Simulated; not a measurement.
# DyIn3, HSE06: a self-consistent calculation at fixed positions

Program: an electronic-structure code (development build), plane waves with its own PAW datasets. The cell is a known structure type with other elements put in, at an estimated volume. It was generated, and needn't be a real material.

## Input

Lengths are in Å, energies in eV and positions fractional. Keys for the starting density, mixing and convergence are left out.

```yaml
crystal:
  lattice:
    - [4.951497, 0.0, 0.0]
    - [0.0, 4.951497, 0.0]
    - [0.0, 0.0, 4.951497]
  atoms:
    - { symbol: Dy, position: [0.0, 0.0, 0.0] }
    - { symbol: In, position: [0.0, 0.5, 0.5] }
    - { symbol: In, position: [0.5, 0.0, 0.5] }
    - { symbol: In, position: [0.5, 0.5, 0.0] }
kpoints:
  mp_grid: { grid: [2, 2, 2], shift: [0, 0, 0] }
magnetization:
  spin_polarized: false
scf:
  occupations: { method: fermi_dirac }
hamiltonian:
  pseudopotentials: { kind: paw }
  xc: hse06
basis:
  ecutwfc: 420
```

## Result

The hybrid ran on the mesh above. Its free energy and density were then corrected to a 4×4×4 mesh, by adding the change that a PBE run showed between the two meshes.

- Free energy: -27407.1094 eV per cell, -6851.7773 eV per atom (its zero depends on the PAW datasets)
- Valence electrons: 59
- Spin: not polarised

Electrons near each atom are the smooth valence density's integral over a sphere (radii in Å: Dy 1.40, In 1.40). The spheres may overlap, only waves up to 11 Å⁻¹ are summed, and the values aren't ionic charges.

| Atom | Electrons |
|---|---|
| Dy 1 | 17.87 |
| In 2 | 11.33 |
| In 3 | 11.33 |
| In 4 | 11.33 |

Long-wave Fourier components of the smooth valence density, as its integral over the cell times exp(-iG·r), in electrons:

| h k l | d, Å | Re | Im |
|---|---|---|---|
| 0 0 1 | 4.952 | 6.05 | 0.00 |
| 0 1 0 | 4.952 | 6.05 | 0.00 |
| 1 0 0 | 4.952 | 6.05 | 0.00 |
| 0 1 1 | 3.501 | 5.44 | 0.00 |
| 0 1 -1 | 3.501 | 5.44 | 0.00 |
| 1 0 1 | 3.501 | 5.44 | 0.00 |
| 1 0 -1 | 3.501 | 5.44 | 0.00 |
| 1 1 0 | 3.501 | 5.44 | 0.00 |
| 1 -1 0 | 3.501 | 5.44 | 0.00 |
| 1 1 1 | 2.859 | 33.9 | 0.00 |
| 1 1 -1 | 2.859 | 33.9 | 0.00 |
| 1 -1 1 | 2.859 | 33.9 | 0.00 |
| 1 -1 -1 | 2.859 | 33.9 | 0.00 |
| 0 0 2 | 2.476 | 29.7 | 0.00 |

A later search on this cell and these settings reached a lower state, so the state above isn't the ground state.
